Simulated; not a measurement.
# Bi2YIO4Ir3Yb3, r2SCAN: a self-consistent calculation at fixed positions

Program: an electronic-structure code (development build), plane waves with its own PAW datasets. The cell is a stack of two films. It was generated, and needn't be a real material.

## Input

Lengths are in Å, energies in eV and positions fractional. Keys for the starting density, mixing and convergence are left out.

```yaml
crystal:
  lattice:
    - [3.556131, 0.147177, 0.015813]
    - [0.175337, 4.2951, -0.063959]
    - [0.074613, -0.253313, 17.615073]
  atoms:
    - { symbol: Bi, position: [0.359756, 0.607988, 0.067449] }
    - { symbol: Bi, position: [0.358432, 0.621309, 0.349138] }
    - { symbol: "Y", position: [0.867979, 0.115347, 0.207863] }
    - { symbol: I, position: [0.896456, 0.097265, 0.474951] }
    - { symbol: O, position: [0.366831, 0.10462, 0.134819] }
    - { symbol: O, position: [0.875125, 0.586488, 0.134071] }
    - { symbol: O, position: [0.372354, 0.116387, 0.287806] }
    - { symbol: O, position: [0.877036, 0.594585, 0.282858] }
    - { symbol: Ir, position: [0.316308, 0.894866, 0.63002] }
    - { symbol: Ir, position: [0.35677, 0.369346, 0.776737] }
    - { symbol: Ir, position: [0.367133, 0.878895, 0.912067] }
    - { symbol: Yb, position: [0.881319, 0.411972, 0.627515] }
    - { symbol: Yb, position: [0.888431, 0.897044, 0.7726] }
    - { symbol: Yb, position: [0.860342, 0.414387, 0.908918] }
kpoints:
  mp_grid: { grid: [5, 4, 1], shift: [0.5, 0.0, 0.5] }
magnetization:
  spin_polarized: false
scf:
  occupations: { method: fermi_dirac }
  lower_state_search: standard
hamiltonian:
  pseudopotentials: { kind: paw }
  xc: r2scan
basis:
  ecutwfc: 500
```

## Result

- Free energy: -115752.8526 eV per cell, -8268.0609 eV per atom (its zero depends on the PAW datasets)
- Energy extrapolated to zero smearing: -115752.5807 eV per cell
- Valence electrons: 205
- k-points at the start of the run: 11
- Spin: not polarised

Electrons near each atom are the smooth valence density's integral over a sphere (radii in Å: Bi 1.40, Y 1.40, I 1.40, O 0.95, Ir 1.40, Yb 1.40). The spheres may overlap, only waves up to 11 Å⁻¹ are summed, and the values aren't ionic charges.

| Atom | Electrons |
|---|---|
| Bi 1 | 12.78 |
| Bi 2 | 12.74 |
| Y 3 | 9.01 |
| I 4 | 15.15 |
| O 5 | 5.72 |
| O 6 | 5.73 |
| O 7 | 5.71 |
| O 8 | 5.76 |
| Ir 9 | 15.99 |
| Ir 10 | 16.04 |
| Ir 11 | 16.04 |
| Yb 12 | 22.26 |
| Yb 13 | 22.31 |
| Yb 14 | 22.33 |

Long-wave Fourier components of the smooth valence density, as its integral over the cell times exp(-iG·r), in electrons:

| h k l | d, Å | Re | Im |
|---|---|---|---|
| 0 0 1 | 17.609 | 8.76 | 39.3 |
| 0 0 2 | 8.804 | -22.7 | 4.01 |
| 0 0 3 | 5.870 | 0.62 | 13.7 |
| 0 0 4 | 4.402 | -25.9 | 1.06 |
| 0 1 0 | 4.283 | -7.12 | -0.57 |
| 0 1 -1 | 4.190 | -14.5 | 7.35 |
| 0 1 1 | 4.133 | -11.2 | 9.78 |
| 0 1 -2 | 3.897 | -3.05 | -3.71 |
| 0 1 2 | 3.807 | -9.65 | -2.12 |
| 1 0 0 | 3.547 | 20.8 | 6.36 |
| 0 0 5 | 3.522 | -9.91 | 3.39 |
| 0 1 -3 | 3.510 | -37.2 | 25.3 |
| 1 0 1 | 3.484 | -21.6 | 11.2 |
| 1 0 -1 | 3.470 | -1.92 | -20.6 |

This state isn't known to be the ground state.
